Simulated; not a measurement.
# P4Nb4Zr4, PBEsol: a self-consistent calculation at fixed positions

Program: an electronic-structure code (development build), plane waves with its own PAW datasets. The cell is strained, with displaced atoms. It was generated, and needn't be a real material.

## Input

Lengths are in Å, energies in eV and positions fractional. Keys for the starting density, mixing and convergence are left out.

```yaml
crystal:
  lattice:
    - [6.707031, -0.002206, 0.001709]
    - [-0.001144, 3.479344, -0.000459]
    - [0.002068, -0.001071, 8.121395]
  atoms:
    - { symbol: P, position: [0.249545, 0.33057, 0.618865] }
    - { symbol: P, position: [0.240381, 0.742051, 0.153557] }
    - { symbol: P, position: [0.782882, 0.25712, 0.858782] }
    - { symbol: P, position: [0.691978, 0.720829, 0.334755] }
    - { symbol: Nb, position: [0.11133, 0.266151, 0.970778] }
    - { symbol: Nb, position: [0.386712, 0.661752, 0.409438] }
    - { symbol: Nb, position: [0.656807, 0.295545, 0.569108] }
    - { symbol: Nb, position: [0.839391, 0.741341, 0.008066] }
    - { symbol: Zr, position: [0.034751, 0.339785, 0.348899] }
    - { symbol: Zr, position: [0.475645, 0.712307, 0.849424] }
    - { symbol: Zr, position: [0.55713, 0.185118, 0.162779] }
    - { symbol: Zr, position: [0.976216, 0.789345, 0.656565] }
kpoints:
  mp_grid: { grid: [3, 5, 3], shift: [0.5, 0.0, 0.5] }
magnetization:
  spin_polarized: false
scf:
  occupations: { method: cold, width: 0.0423 }
  lower_state_search: "off"
hamiltonian:
  pseudopotentials: { kind: paw }
  xc: pbesol
basis:
  ecutwfc: 420
```

## Result

- Free energy: -37460.7834 eV per cell, -3121.7319 eV per atom (its zero depends on the PAW datasets)
- Energy extrapolated to zero smearing: -37460.7834 eV per cell
- Valence electrons: 120
- k-points at the start of the run: 23
- Spin: not polarised

Electrons near each atom are the smooth valence density's integral over a sphere (radii in Å: P 1.39, Nb 1.40, Zr 1.40). The spheres may overlap, only waves up to 11 Å⁻¹ are summed, and the values aren't ionic charges.

| Atom | Electrons |
|---|---|
| P 1 | 5.11 |
| P 2 | 5.28 |
| P 3 | 5.97 |
| P 4 | 5.58 |
| Nb 5 | 11.91 |
| Nb 6 | 12.31 |
| Nb 7 | 11.73 |
| Nb 8 | 12.45 |
| Zr 9 | 10.34 |
| Zr 10 | 10.23 |
| Zr 11 | 10.60 |
| Zr 12 | 10.42 |

Long-wave Fourier components of the smooth valence density, as its integral over the cell times exp(-iG·r), in electrons:

| h k l | d, Å | Re | Im |
|---|---|---|---|
| 0 0 1 | 8.121 | 2.23 | -1.09 |
| 1 0 0 | 6.707 | -0.10 | 5.34 |
| 1 0 1 | 5.173 | 1.17 | 7.32 |
| 1 0 -1 | 5.170 | 10.8 | -2.32 |
| 0 0 2 | 4.061 | 12.4 | 4.11 |
| 0 1 0 | 3.479 | -10.6 | 0.76 |
| 1 0 2 | 3.474 | 14.3 | 0.99 |
| 1 0 -2 | 3.473 | -3.85 | 3.93 |
| 2 0 0 | 3.353 | 12.0 | -4.26 |
| 0 1 -1 | 3.199 | 11.9 | 0.28 |
| 0 1 1 | 3.198 | 1.05 | 3.23 |
| 2 0 1 | 3.100 | -3.49 | -0.02 |
| 2 0 -1 | 3.099 | 1.43 | 0.12 |
| 1 -1 0 | 3.089 | 0.38 | 6.80 |

This state isn't known to be the ground state.
